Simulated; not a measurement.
# Tb2Ru2Hg2Sn2, r2SCAN: a self-consistent calculation at fixed positions

Program: an electronic-structure code (development build), plane waves with its own PAW datasets. The cell is a known structure type with other elements put in, at an estimated volume. It was generated, and needn't be a real material.

## Input

Lengths are in Å, energies in eV and positions fractional. Keys for the starting density, mixing and convergence are left out.

```yaml
crystal:
  lattice:
    - [4.426562, 0.0, 0.0]
    - [0.0, 4.426562, 0.0]
    - [0.0, 0.0, 8.875359]
  atoms:
    - { symbol: Tb, position: [0.25, 0.25, 0.13338] }
    - { symbol: Tb, position: [0.75, 0.75, 0.86662] }
    - { symbol: Ru, position: [0.75, 0.25, 0.5] }
    - { symbol: Ru, position: [0.25, 0.75, 0.5] }
    - { symbol: Hg, position: [0.25, 0.25, 0.6664] }
    - { symbol: Hg, position: [0.75, 0.75, 0.3336] }
    - { symbol: Sn, position: [0.75, 0.25, 0.0] }
    - { symbol: Sn, position: [0.25, 0.75, 0.0] }
kpoints:
  mp_grid: { grid: [4, 4, 2], shift: [0.0, 0.0, 0.0] }
magnetization:
  spin_polarized: false
scf:
  occupations: { method: gaussian, width: 0.0339 }
  lower_state_search: standard
hamiltonian:
  pseudopotentials: { kind: paw }
  xc: r2scan
basis:
  ecutwfc: 500
```

## Result

- Free energy: -71405.6498 eV per cell, -8925.7062 eV per atom (its zero depends on the PAW datasets)
- Energy extrapolated to zero smearing: -71405.6424 eV per cell
- Valence electrons: 138
- k-points at the start of the run: 20 (the crystal's symmetry wasn't imposed)
- Spin: not polarised

Electrons near each atom are the smooth valence density's integral over a sphere (radii in Å: Tb 1.40, Ru 1.40, Hg 1.40, Sn 1.40). The spheres may overlap, only waves up to 11 Å⁻¹ are summed, and the values aren't ionic charges.

| Atom | Electrons |
|---|---|
| Tb 1 | 17.45 |
| Tb 2 | 17.45 |
| Ru 3 | 14.91 |
| Ru 4 | 14.90 |
| Hg 5 | 18.77 |
| Hg 6 | 18.77 |
| Sn 7 | 13.02 |
| Sn 8 | 13.03 |

Long-wave Fourier components of the smooth valence density, as its integral over the cell times exp(-iG·r), in electrons:

| h k l | d, Å | Re | Im |
|---|---|---|---|
| 0 0 1 | 8.875 | 0.77 | 0.00 |
| 0 0 2 | 4.438 | 27.8 | 0.00 |
| 0 1 1 | 3.961 | 5.47 | 0.00 |
| 0 1 -1 | 3.961 | -5.47 | 0.00 |
| 1 0 1 | 3.961 | 5.47 | 0.00 |
| 1 0 -1 | 3.961 | -5.47 | 0.00 |
| 0 1 2 | 3.134 | -46.4 | 0.01 |
| 0 1 -2 | 3.134 | 46.4 | 0.01 |
| 1 0 2 | 3.134 | -46.4 | -0.01 |
| 1 0 -2 | 3.134 | 46.4 | -0.01 |
| 1 1 0 | 3.130 | -12.8 | 0.00 |
| 1 -1 0 | 3.130 | 12.7 | 0.00 |
| 0 0 3 | 2.958 | 3.46 | 0.00 |
| 1 1 1 | 2.952 | -5.88 | 0.00 |

This state isn't known to be the ground state.
